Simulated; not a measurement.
# K2Fe2Si2O8, r2SCAN: a self-consistent calculation at fixed positions

Program: an electronic-structure code (development build), plane waves with its own PAW datasets. The cell is a known structure type with other elements put in, at an estimated volume. It was generated, and needn't be a real material.

## Input

Lengths are in Å, energies in eV and positions fractional. Keys for the starting density, mixing and convergence are left out.

```yaml
crystal:
  lattice:
    - [5.158674, 0.0, 0.0]
    - [-2.579337, 4.467543, 0.0]
    - [0.0, 0.0, 8.69921]
  atoms:
    - { symbol: K, position: [0.0, 0.0, 0.25] }
    - { symbol: K, position: [0.0, 0.0, 0.75] }
    - { symbol: Fe, position: [0.33333, 0.66667, 0.061], spin: 4.0 }
    - { symbol: Fe, position: [0.66666, 0.33333, 0.561], spin: -4.0 }
    - { symbol: Si, position: [0.33333, 0.66667, 0.443] }
    - { symbol: Si, position: [0.66666, 0.33333, 0.943] }
    - { symbol: O, position: [0.33333, 0.66667, 0.241] }
    - { symbol: O, position: [0.66666, 0.33333, 0.741] }
    - { symbol: O, position: [0.6027, 0.0119, 0.997] }
    - { symbol: O, position: [0.5908, 0.6027, 0.497] }
    - { symbol: O, position: [0.9881, 0.5908, 0.997] }
    - { symbol: O, position: [0.3973, 0.9881, 0.497] }
    - { symbol: O, position: [0.4092, 0.3973, 0.997] }
    - { symbol: O, position: [0.0119, 0.4092, 0.497] }
kpoints:
  mp_grid: { grid: [4, 4, 2], shift: [0.0, 0.0, 0.0] }
magnetization:
  spin_polarized: true
scf:
  occupations: { method: fermi_dirac }
hamiltonian:
  pseudopotentials: { kind: paw }
  xc: r2scan
basis:
  ecutwfc: 500
```

## Result

- Free energy: -17891.0099 eV per cell, -1277.9293 eV per atom (its zero depends on the PAW datasets)
- Energy extrapolated to zero smearing: -17891.0099 eV per cell
- Valence electrons: 106
- k-points at the start of the run: 8
- Spin: collinear
- Total spin moment of the cell: about 0.0 μB

Electrons near each atom are the smooth valence density's integral over a sphere (radii in Å: K 1.40, Fe 1.40, Si 1.40, O 0.95). The spheres may overlap, only waves up to 11 Å⁻¹ are summed, and the values aren't ionic charges. The spin moments are the program's own, from other spheres that don't overlap.

| Atom | Electrons | Spin moment, μB |
|---|---|---|
| K 1 | 7.82 | 0.00 |
| K 2 | 7.82 | 0.00 |
| Fe 3 | 18.62 | 3.23 |
| Fe 4 | 18.62 | -3.23 |
| Si 5 | 7.29 | -0.01 |
| Si 6 | 7.29 | 0.01 |
| O 7 | 6.04 | 0.18 |
| O 8 | 6.04 | -0.18 |
| O 9 | 5.99 | 0.13 |
| O 10 | 5.99 | -0.13 |
| O 11 | 5.99 | 0.13 |
| O 12 | 5.99 | -0.13 |
| O 13 | 5.99 | 0.13 |
| O 14 | 5.99 | -0.13 |

Long-wave Fourier components of the smooth valence density, as its integral over the cell times exp(-iG·r), in electrons:

| h k l | d, Å | Re | Im |
|---|---|---|---|
| 0 1 0 | 4.468 | -14.3 | 0.00 |
| 1 0 0 | 4.468 | -14.3 | 0.00 |
| 1 -1 0 | 4.468 | -14.3 | 0.00 |
| 0 0 2 | 4.350 | 30.4 | -15.7 |
| 0 1 1 | 3.974 | 18.3 | 16.8 |
| 0 1 -1 | 3.974 | -18.3 | 16.8 |
| 1 0 1 | 3.974 | -18.3 | -16.8 |
| 1 0 -1 | 3.974 | 18.3 | -16.8 |
| 1 -1 1 | 3.974 | 18.3 | 16.8 |
| 1 -1 -1 | 3.974 | -18.3 | 16.8 |
| 0 1 2 | 3.116 | -20.8 | 7.58 |
| 0 1 -2 | 3.116 | -20.8 | -7.58 |
| 1 0 2 | 3.116 | -20.8 | 7.58 |
| 1 0 -2 | 3.116 | -20.8 | -7.58 |

This state isn't known to be the ground state.
